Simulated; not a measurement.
# AgAlSe2, a composed functional: a self-consistent calculation at fixed positions

Program: an electronic-structure code (development build), plane waves with its own PAW datasets. The cell is a known structure type with other elements put in, at an estimated volume. It was generated, and needn't be a real material.

## Input

Lengths are in Å, energies in eV and positions fractional. Keys for the starting density, mixing and convergence are left out.

```yaml
crystal:
  lattice:
    - [3.668703, 0.0, 0.0]
    - [-1.834352, 3.177191, 0.0]
    - [0.0, 0.0, 7.169694]
  atoms:
    - { symbol: Ag, position: [0.3333, 0.6667, 0.545] }
    - { symbol: Al, position: [0.0, 0.0, 0.0] }
    - { symbol: Se, position: [0.3333, 0.6667, 0.186] }
    - { symbol: Se, position: [0.6667, 0.3333, 0.814] }
kpoints:
  mp_grid: { grid: [3, 3, 2], shift: [0, 0, 0] }
magnetization:
  spin_polarized: false
scf:
  occupations: { method: cold, width: 0.0127 }
hamiltonian:
  pseudopotentials: { kind: paw }
  xc:
    exchange: hjs_pbesol
    correlation: pbesol
    exx: { coeff: 0.239, omega: 0.283 }
basis:
  ecutwfc: 420
```

## Result

The hybrid ran on the mesh above. Its free energy and density were then corrected to a 6×6×3 mesh, by adding the change that a PBEsol run showed between the two meshes.

- Free energy: -18949.3758 eV per cell, -4737.3439 eV per atom (its zero depends on the PAW datasets)
- Valence electrons: 54
- k-points at the start of the run: 8
- Spin: not polarised

Electrons near each atom are the smooth valence density's integral over a sphere (radii in Å: Ag 1.40, Al 1.40, Se 1.40). The spheres may overlap, only waves up to 11 Å⁻¹ are summed, and the values aren't ionic charges.

| Atom | Electrons |
|---|---|
| Ag 1 | 17.93 |
| Al 2 | 2.29 |
| Se 3 | 15.20 |
| Se 4 | 15.20 |

Long-wave Fourier components of the smooth valence density, as the integral over the cell of the density times exp(-iG·r), in electrons:

| h k l | d, Å | Re | Im |
|---|---|---|---|
| 0 0 1 | 7.170 | -3.01 | 4.84 |
| 0 0 2 | 3.585 | -4.00 | -7.59 |
| 1 0 0 | 3.177 | -17.3 | -11.4 |
| 0 1 0 | 3.177 | -17.3 | 11.4 |
| 1 -1 0 | 3.177 | -17.3 | 11.4 |
| 0 1 1 | 2.905 | 16.2 | -12.0 |
| 0 1 -1 | 2.905 | -11.9 | -8.55 |
| 1 0 1 | 2.905 | -11.9 | 8.55 |
| 1 0 -1 | 2.905 | 16.2 | 12.0 |
| 1 -1 1 | 2.905 | 16.2 | -12.0 |
| 1 -1 -1 | 2.905 | -11.9 | -8.54 |
| 0 0 3 | 2.390 | -24.1 | 7.76 |
| 1 0 2 | 2.378 | -14.3 | -4.82 |
| 1 0 -2 | 2.378 | 18.2 | -10.4 |

This state isn't known to be the ground state.
